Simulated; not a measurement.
# NH2, a composed functional: a self-consistent calculation at fixed positions

Program: an electronic-structure code (development build), plane waves with its own PAW datasets. The system is an isolated atom, molecule or cluster in a periodic box.

## Input

Lengths are in Å, energies in eV and positions fractional. Keys for the starting density, mixing and convergence are left out.

```yaml
crystal:
  lattice:
    - [9.2236, 0.0, 0.0]
    - [0.0, 9.007954, 0.0]
    - [0.0, 0.0, 8.078697]
  atoms:
    - { symbol: "N", position: [0.455206765, 0.545640303, 0.524893489], spin: 1.0 }
    - { symbol: H, position: [0.432740176, 0.440238035, 0.527450467], spin: 0.0 }
    - { symbol: H, position: [0.567259824, 0.559761965, 0.472549533], spin: 0.0 }
kpoints:
  mp_grid: { grid: [1, 1, 1], shift: [0.0, 0.0, 0.0] }
magnetization:
  spin_polarized: true
scf:
  occupations: { method: fermi_dirac }
hamiltonian:
  pseudopotentials: { kind: paw }
  xc: { exchange: { pbe: 0.81, b88: 0.19 }, correlation: lda }
basis:
  ecutwfc: 420
```

## Result

- Free energy: -422.0681 eV per cell, -140.6894 eV per atom (its zero depends on the PAW datasets)
- Energy extrapolated to zero smearing: -422.0681 eV per cell
- Valence electrons: 7
- k-points at the start of the run: 1
- Spin: collinear
- Total spin moment of the cell: about 1.0 μB

Electrons near each atom are the smooth valence density's integral over a sphere (radii in Å: N 1.02, H 0.66). The spheres may overlap, only waves up to 11 Å⁻¹ are summed, and the values aren't ionic charges. The spin moments are the program's own, from other spheres that don't overlap.

| Atom | Electrons | Spin moment, μB |
|---|---|---|
| N 1 | 4.91 | 0.22 |
| H 2 | 1.06 | 0.00 |
| H 3 | 0.80 | -0.01 |

Long-wave Fourier components of the smooth valence density, as its integral over the cell times exp(-iG·r), in electrons:

| h k l | d, Å | Re | Im |
|---|---|---|---|
| 1 0 0 | 9.224 | -6.31 | -1.44 |
| 0 1 0 | 9.008 | -6.30 | 1.50 |
| 0 0 1 | 8.079 | -6.47 | 0.80 |
| 1 1 0 | 6.444 | 5.92 | -0.05 |
| 1 -1 0 | 6.444 | 5.47 | 2.65 |
| 1 0 1 | 6.077 | 6.17 | 0.61 |
| 1 0 -1 | 6.077 | 5.52 | 2.06 |
| 0 1 1 | 6.014 | 5.68 | -2.10 |
| 0 1 -1 | 6.014 | 5.99 | -0.65 |
| 1 1 1 | 5.038 | -5.64 | 0.77 |
| 1 1 -1 | 5.038 | -5.33 | -0.68 |
| 1 -1 1 | 5.038 | -5.51 | -1.86 |
| 1 -1 -1 | 5.038 | -4.65 | -3.03 |
| 2 0 0 | 4.612 | 4.61 | 2.37 |

This state isn't known to be the ground state.
